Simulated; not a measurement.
# Li2Mn2O4, LDA: a self-consistent calculation at fixed positions

Program: an electronic-structure code (development build), plane waves with its own PAW datasets. The cell matches entry 1514015 of the Crystallography Open Database, at 0.983 times its volume per atom.

## Input

Lengths are in Å, energies in eV and positions fractional. Keys for the starting density, mixing and convergence are left out.

```yaml
crystal:
  lattice:
    - [4.55315842, 0.0, 0.0]
    - [0.0, 5.72189687, 0.0]
    - [0.0, 0.0, 2.79443325]
  atoms:
    - { symbol: Li, position: [0.25, 0.111, 0.25] }
    - { symbol: Li, position: [0.75, 0.889, 0.75] }
    - { symbol: Mn, position: [0.25, 0.6324, 0.25] }
    - { symbol: Mn, position: [0.75, 0.3676, 0.75] }
    - { symbol: O, position: [0.75, 0.1406, 0.25] }
    - { symbol: O, position: [0.25, 0.8594, 0.75] }
    - { symbol: O, position: [0.75, 0.5993, 0.25] }
    - { symbol: O, position: [0.25, 0.4007, 0.75] }
kpoints:
  mp_grid: { grid: [4, 3, 6], shift: [0.5, 0.0, 0.0] }
magnetization:
  spin_polarized: false
scf:
  occupations: { method: methfessel_paxton, width: 0.2047 }
  lower_state_search: "off"
hamiltonian:
  pseudopotentials: { kind: paw }
  xc: lda
basis:
  ecutwfc: 420
```

## Result

- Free energy: -10309.0165 eV per cell, -1288.6271 eV per atom (its zero depends on the PAW datasets)
- Energy extrapolated to zero smearing: -10309.0164 eV per cell
- Valence electrons: 60
- k-points at the start of the run: 16
- Spin: not polarised

Electrons near each atom are the smooth valence density's integral over a sphere (radii in Å: Li 1.40, Mn 1.40, O 0.95). The spheres may overlap, only waves up to 11 Å⁻¹ are summed, and the values aren't ionic charges.

| Atom | Electrons |
|---|---|
| Li 1 | 3.34 |
| Li 2 | 3.34 |
| Mn 3 | 15.38 |
| Mn 4 | 15.38 |
| O 5 | 5.67 |
| O 6 | 5.67 |
| O 7 | 5.65 |
| O 8 | 5.65 |

Long-wave Fourier components of the smooth valence density, as its integral over the cell times exp(-iG·r), in electrons:

| h k l | d, Å | Re | Im |
|---|---|---|---|
| 0 1 0 | 5.722 | -15.9 | 0.00 |
| 1 1 0 | 3.563 | 15.9 | 0.00 |
| 1 -1 0 | 3.563 | -15.9 | 0.00 |
| 0 2 0 | 2.861 | -0.18 | 0.00 |
| 0 1 1 | 2.511 | 9.87 | 0.00 |
| 0 1 -1 | 2.511 | -9.87 | 0.00 |
| 1 2 0 | 2.422 | -6.55 | 0.00 |
| 1 -2 0 | 2.422 | 6.55 | 0.00 |
| 1 0 1 | 2.382 | -6.16 | 0.00 |
| 1 0 -1 | 2.382 | 6.16 | 0.00 |
| 2 0 0 | 2.277 | -34.2 | 0.00 |
| 1 1 1 | 2.199 | 7.50 | 0.00 |
| 1 1 -1 | 2.199 | -7.50 | 0.00 |
| 1 -1 1 | 2.199 | 7.50 | 0.00 |

This state isn't known to be the ground state.
